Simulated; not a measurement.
# Sr2B4Ir4, a composed functional: a self-consistent calculation at fixed positions

Program: an electronic-structure code (development build), plane waves with its own PAW datasets. The cell is strained, with displaced atoms. It was generated, and needn't be a real material.

## Input

Lengths are in Å, energies in eV and positions fractional. Keys for the starting density, mixing and convergence are left out.

```yaml
crystal:
  lattice:
    - [0.183996, 4.742242, 3.058262]
    - [-0.187054, -4.655522, 2.922952]
    - [5.280065, 0.168186, -2.993328]
  atoms:
    - { symbol: Sr, position: [0.002004, 0.992941, 0.001297] }
    - { symbol: Sr, position: [0.763699, 0.245624, 0.487247] }
    - { symbol: B, position: [0.333832, 0.702467, 0.999226] }
    - { symbol: B, position: [0.67835, 0.32056, 0.977944] }
    - { symbol: B, position: [0.424472, 0.568005, 0.500329] }
    - { symbol: B, position: [0.041979, 0.906459, 0.486987] }
    - { symbol: Ir, position: [0.392398, 0.362956, 0.738316] }
    - { symbol: Ir, position: [0.629029, 0.632266, 0.251153] }
    - { symbol: Ir, position: [0.373232, 0.863143, 0.759485] }
    - { symbol: Ir, position: [0.110183, 0.60977, 0.229069] }
kpoints:
  mp_grid: { grid: [2, 2, 2], shift: [0, 0, 0] }
magnetization:
  spin_polarized: false
scf:
  occupations: { method: fermi_dirac }
hamiltonian:
  pseudopotentials: { kind: paw }
  xc:
    exchange: hjs_pbesol
    correlation: pbesol
    exx: { coeff: 0.194, omega: 0.29 }
basis:
  ecutwfc: 420
```

## Result

The hybrid ran on the mesh above. Its free energy and density were then corrected to a 4×4×4 mesh, by adding the change that a PBEsol run showed between the two meshes.

- Free energy: -54940.5857 eV per cell, -5494.0586 eV per atom (its zero depends on the PAW datasets)
- Valence electrons: 100
- k-points at the start of the run: 8
- Spin: not polarised

Electrons near each atom are the smooth valence density's integral over a sphere (radii in Å: Sr 1.40, B 1.15, Ir 1.40). The spheres may overlap, only waves up to 11 Å⁻¹ are summed, and the values aren't ionic charges.

| Atom | Electrons |
|---|---|
| Sr 1 | 8.17 |
| Sr 2 | 8.17 |
| B 3 | 3.24 |
| B 4 | 3.27 |
| B 5 | 3.15 |
| B 6 | 3.15 |
| Ir 7 | 16.45 |
| Ir 8 | 16.49 |
| Ir 9 | 16.58 |
| Ir 10 | 16.40 |

Long-wave Fourier components of the smooth valence density, as its integral over the cell times exp(-iG·r), in electrons:

| h k l | d, Å | Re | Im |
|---|---|---|---|
| 0 0 1 | 5.266 | 1.57 | -0.45 |
| 1 -1 0 | 4.686 | -0.24 | -0.96 |
| 1 0 0 | 4.672 | -13.2 | -11.5 |
| 0 1 -1 | 4.578 | -13.0 | -11.3 |
| 1 0 -1 | 4.524 | -13.5 | 14.6 |
| 0 1 0 | 4.424 | -13.8 | 13.8 |
| 1 -1 1 | 3.648 | 5.24 | -1.02 |
| 1 -1 -1 | 3.370 | 1.47 | -0.67 |
| 1 1 -1 | 2.990 | 0.10 | -3.83 |
| 1 0 1 | 2.950 | 18.3 | -20.0 |
| 0 1 -2 | 2.931 | 16.9 | -19.6 |
| 1 0 -2 | 2.840 | 19.6 | 16.5 |
| 0 1 1 | 2.810 | 15.9 | 18.2 |
| 2 -1 0 | 2.757 | -8.82 | 7.58 |

This state isn't known to be the ground state.
